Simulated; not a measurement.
# Pr3InO, a composed functional: a self-consistent calculation at fixed positions

Program: an electronic-structure code (development build), plane waves with its own PAW datasets. The cell is strained, with displaced atoms. It was generated, and needn't be a real material.

## Input

Lengths are in Å, energies in eV and positions fractional. Keys for the starting density, mixing and convergence are left out.

```yaml
crystal:
  lattice:
    - [4.966985, -0.009458, 0.004126]
    - [-0.009458, 4.941224, 0.005578]
    - [0.004126, 0.005578, 4.957923]
  atoms:
    - { symbol: Pr, position: [0.018471, 0.486755, 0.495095] }
    - { symbol: Pr, position: [0.504521, 0.001384, 0.514148] }
    - { symbol: Pr, position: [0.502455, 0.486847, 0.0278] }
    - { symbol: In, position: [0.965406, 0.983834, 0.003323] }
    - { symbol: O, position: [0.484018, 0.476646, 0.510811] }
kpoints:
  mp_grid: { grid: [4, 4, 4], shift: [0.0, 0.5, 0.5] }
magnetization:
  spin_polarized: false
scf:
  occupations: { method: fermi_dirac }
  lower_state_search: "off"
hamiltonian:
  pseudopotentials: { kind: paw }
  xc:
    exchange: { pbe: { weight: 1.0, kappa: 1.285, mu: 0.2536 } }
    correlation: lyp
basis:
  ecutwfc: 420
```

## Result

- Free energy: -27125.5394 eV per cell, -5425.1079 eV per atom (its zero depends on the PAW datasets)
- Energy extrapolated to zero smearing: -27125.0135 eV per cell
- Valence electrons: 58
- k-points at the start of the run: 32
- Spin: not polarised

Electrons near each atom are the smooth valence density's integral over a sphere (radii in Å: Pr 1.40, In 1.40, O 0.95). The spheres may overlap, only waves up to 11 Å⁻¹ are summed, and the values aren't ionic charges.

| Atom | Electrons |
|---|---|
| Pr 1 | 10.56 |
| Pr 2 | 10.56 |
| Pr 3 | 10.55 |
| In 4 | 11.56 |
| O 5 | 5.73 |

Long-wave Fourier components of the smooth valence density, as its integral over the cell times exp(-iG·r), in electrons:

| h k l | d, Å | Re | Im |
|---|---|---|---|
| 1 0 0 | 4.967 | -4.37 | 1.06 |
| 0 0 1 | 4.958 | -4.18 | -0.95 |
| 0 1 0 | 4.941 | -4.01 | -1.34 |
| 1 0 1 | 3.512 | 6.57 | 2.95 |
| 1 -1 0 | 3.510 | 6.68 | 1.59 |
| 1 0 -1 | 3.506 | 6.49 | 3.17 |
| 0 1 1 | 3.504 | 6.62 | 3.17 |
| 1 1 0 | 3.496 | 6.05 | 4.84 |
| 0 1 -1 | 3.496 | 6.71 | 0.16 |
| 1 -1 -1 | 2.865 | 18.4 | 0.47 |
| 1 -1 1 | 2.864 | 18.3 | -1.68 |
| 1 1 1 | 2.861 | 18.2 | 0.10 |
| 1 1 -1 | 2.854 | 18.1 | 2.24 |
| 2 0 0 | 2.483 | 21.7 | 2.09 |

This state isn't known to be the ground state.
